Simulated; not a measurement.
# B2O6V2, r2SCAN: a self-consistent calculation at fixed positions

Program: an electronic-structure code (development build), plane waves with its own PAW datasets. The cell matches entry 2310095 of the Crystallography Open Database, at 1.020 times its volume per atom.

## Input

Lengths are in Å, energies in eV and positions fractional. Keys for the starting density, mixing and convergence are left out.

```yaml
crystal:
  lattice:
    - [2.301421, 3.986174, 0.0]
    - [-2.301421, 3.986174, 0.0]
    - [0.0, -2.65745, 4.80448]
  atoms:
    - { symbol: B, position: [0.25, 0.25, 0.75] }
    - { symbol: B, position: [0.75, 0.75, 0.25] }
    - { symbol: O, position: [0.95, 0.25, 0.75] }
    - { symbol: O, position: [0.55, 0.95, 0.75] }
    - { symbol: O, position: [0.25, 0.55, 0.75] }
    - { symbol: O, position: [0.05, 0.75, 0.25] }
    - { symbol: O, position: [0.45, 0.05, 0.25] }
    - { symbol: O, position: [0.75, 0.45, 0.25] }
    - { symbol: V, position: [0.0, 0.0, 0.0] }
    - { symbol: V, position: [0.5, 0.5, 0.5] }
kpoints:
  mp_grid: { grid: [5, 5, 4], shift: [0.0, 0.0, 0.0] }
magnetization:
  spin_polarized: false
scf:
  occupations: { method: fermi_dirac, width: 0.0298 }
  lower_state_search: "off"
hamiltonian:
  pseudopotentials: { kind: paw }
  xc: r2scan
basis:
  ecutwfc: 500
```

## Result

- Free energy: -9566.7818 eV per cell, -956.6782 eV per atom (its zero depends on the PAW datasets)
- Energy extrapolated to zero smearing: -9566.7633 eV per cell
- Valence electrons: 68
- k-points at the start of the run: 33
- Spin: not polarised

Electrons near each atom are the smooth valence density's integral over a sphere (radii in Å: B 1.15, O 0.95, V 1.40). The spheres may overlap, only waves up to 11 Å⁻¹ are summed, and the values aren't ionic charges.

| Atom | Electrons |
|---|---|
| B 1 | 5.25 |
| B 2 | 5.25 |
| O 3 | 5.95 |
| O 4 | 5.95 |
| O 5 | 5.95 |
| O 6 | 5.95 |
| O 7 | 5.95 |
| O 8 | 5.95 |
| V 9 | 12.69 |
| V 10 | 12.69 |

Long-wave Fourier components of the smooth valence density, as its integral over the cell times exp(-iG·r), in electrons:

| h k l | d, Å | Re | Im |
|---|---|---|---|
| 1 1 0 | 3.488 | 11.5 | 0.00 |
| 0 1 -1 | 3.488 | 11.5 | 0.00 |
| 1 0 -1 | 3.488 | 11.5 | 0.00 |
| 0 1 1 | 2.673 | 20.2 | 0.00 |
| 1 0 1 | 2.673 | 20.2 | 0.00 |
| 1 1 -2 | 2.673 | 20.2 | 0.00 |
| 0 0 2 | 2.402 | -10.5 | 0.00 |
| 1 2 -1 | 2.301 | 4.14 | 0.00 |
| 2 1 -1 | 2.301 | 4.14 | 0.00 |
| 1 -1 0 | 2.301 | 4.14 | 0.00 |
| 1 2 0 | 2.076 | -16.0 | 0.00 |
| 1 2 -2 | 2.076 | 16.0 | 0.00 |
| 2 1 0 | 2.076 | 16.0 | 0.00 |
| 2 1 -2 | 2.076 | -16.0 | 0.00 |

This state isn't known to be the ground state.
